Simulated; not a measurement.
# K2PtCl5, PBE: a self-consistent calculation at fixed positions

Program: an electronic-structure code (development build), plane waves with its own PAW datasets. The cell is a crystal's, with a point defect. It was generated, and needn't be a real material.

## Input

Lengths are in Å, energies in eV and positions fractional. Keys for the starting density, mixing and convergence are left out.

```yaml
crystal:
  lattice:
    - [-0.043279, 4.957031, 4.892472]
    - [4.885515, 0.017563, 4.83163]
    - [4.835052, 4.845725, 0.068026]
  atoms:
    - { symbol: K, position: [0.218736, 0.259221, 0.254221] }
    - { symbol: K, position: [0.744677, 0.729436, 0.77159] }
    - { symbol: Pt, position: [0.994436, 0.045613, 0.981398] }
    - { symbol: Cl, position: [0.748177, 0.242209, 0.245521] }
    - { symbol: Cl, position: [0.213971, 0.816749, 0.246565] }
    - { symbol: Cl, position: [0.276482, 0.737629, 0.800087] }
    - { symbol: Cl, position: [0.788221, 0.19804, 0.753464] }
    - { symbol: Cl, position: [0.770962, 0.770974, 0.211678] }
kpoints:
  mp_grid: { grid: [3, 3, 3], shift: [0.5, 0.0, 0.5] }
magnetization:
  spin_polarized: false
scf:
  occupations: { method: fermi_dirac }
  lower_state_search: "off"
hamiltonian:
  pseudopotentials: { kind: paw }
  xc: pbe
basis:
  ecutwfc: 420
```

## Result

- Free energy: -21004.5732 eV per cell, -2625.5716 eV per atom (its zero depends on the PAW datasets)
- Energy extrapolated to zero smearing: -21004.5108 eV per cell
- Valence electrons: 71
- k-points at the start of the run: 14
- Spin: not polarised

Electrons near each atom are the smooth valence density's integral over a sphere (radii in Å: K 1.40, Pt 1.40, Cl 1.28). The spheres may overlap, only waves up to 11 Å⁻¹ are summed, and the values aren't ionic charges.

| Atom | Electrons |
|---|---|
| K 1 | 7.80 |
| K 2 | 7.80 |
| Pt 3 | 17.15 |
| Cl 4 | 6.28 |
| Cl 5 | 6.23 |
| Cl 6 | 6.20 |
| Cl 7 | 6.37 |
| Cl 8 | 6.19 |

Long-wave Fourier components of the smooth valence density, as its integral over the cell times exp(-iG·r), in electrons:

| h k l | d, Å | Re | Im |
|---|---|---|---|
| 1 0 0 | 5.703 | 18.9 | 6.52 |
| 1 1 1 | 5.636 | 16.1 | 3.43 |
| 0 1 0 | 5.608 | 18.1 | 1.34 |
| 0 0 1 | 5.532 | 19.4 | -4.26 |
| 1 0 1 | 4.891 | 5.83 | 0.09 |
| 0 1 1 | 4.881 | 5.43 | -0.86 |
| 1 1 0 | 4.827 | 16.8 | -5.06 |
| 1 -1 0 | 3.489 | 11.6 | 5.65 |
| 2 1 1 | 3.482 | 18.2 | 0.20 |
| 1 2 1 | 3.435 | 17.1 | -3.11 |
| 1 0 -1 | 3.429 | 18.8 | 2.13 |
| 1 1 2 | 3.422 | 11.7 | 3.21 |
| 0 1 -1 | 3.391 | 18.3 | 0.07 |
| 2 0 1 | 2.982 | 2.86 | 5.80 |

This state isn't known to be the ground state.
